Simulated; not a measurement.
# Rh2La2Si2, PBE: a self-consistent calculation at fixed positions

Program: an electronic-structure code (development build), plane waves with its own PAW datasets. The cell is a known structure type with other elements put in, then strained and with its atoms displaced. It was generated, and needn't be a real material.

## Input

Lengths are in Å, energies in eV and positions fractional. Keys for the starting density, mixing and convergence are left out.

```yaml
crystal:
  lattice:
    - [4.11016, 0.011009, 9.2e-05]
    - [0.011009, 4.114045, -0.007339]
    - [0.000152, -0.012056, 6.728227]
  atoms:
    - { symbol: Rh, position: [0.780298, 0.188882, 0.992524] }
    - { symbol: Rh, position: [0.302488, 0.80993, 0.00865] }
    - { symbol: La, position: [0.311255, 0.283403, 0.666686] }
    - { symbol: La, position: [0.759195, 0.786764, 0.328772] }
    - { symbol: Si, position: [0.298381, 0.218205, 0.173192] }
    - { symbol: Si, position: [0.742314, 0.790227, 0.844189] }
kpoints:
  mp_grid: { grid: [5, 5, 3], shift: [0.5, 0.0, 0.0] }
magnetization:
  spin_polarized: false
scf:
  occupations: { method: fermi_dirac }
  lower_state_search: "off"
hamiltonian:
  pseudopotentials: { kind: paw }
  xc: pbe
basis:
  ecutwfc: 420
```

## Result

- Free energy: -26578.4465 eV per cell, -4429.7411 eV per atom (its zero depends on the PAW datasets)
- Energy extrapolated to zero smearing: -26578.3838 eV per cell
- Valence electrons: 64
- k-points at the start of the run: 38
- Spin: not polarised

Electrons near each atom are the smooth valence density's integral over a sphere (radii in Å: Rh 1.40, La 1.40, Si 1.40). The spheres may overlap, only waves up to 11 Å⁻¹ are summed, and the values aren't ionic charges.

| Atom | Electrons |
|---|---|
| Rh 1 | 17.12 |
| Rh 2 | 17.13 |
| La 3 | 8.37 |
| La 4 | 8.43 |
| Si 5 | 4.47 |
| Si 6 | 5.01 |

Long-wave Fourier components of the smooth valence density, as its integral over the cell times exp(-iG·r), in electrons:

| h k l | d, Å | Re | Im |
|---|---|---|---|
| 0 0 1 | 6.728 | 25.5 | -0.41 |
| 0 1 0 | 4.114 | 11.0 | -0.01 |
| 1 0 0 | 4.110 | -4.56 | 1.04 |
| 0 1 -1 | 3.515 | 2.26 | 2.28 |
| 1 0 1 | 3.507 | 3.58 | -0.66 |
| 1 0 -1 | 3.507 | -5.78 | 1.82 |
| 0 1 1 | 3.504 | 16.5 | -1.65 |
| 0 0 2 | 3.364 | 16.5 | -0.14 |
| 1 1 0 | 2.916 | 9.37 | -1.28 |
| 1 -1 0 | 2.900 | -9.93 | 5.02 |
| 1 1 -1 | 2.678 | 20.1 | -6.12 |
| 1 1 1 | 2.673 | 17.6 | -5.09 |
| 1 -1 1 | 2.666 | -20.0 | 4.94 |
| 1 -1 -1 | 2.661 | -20.2 | 4.70 |

This state isn't known to be the ground state.
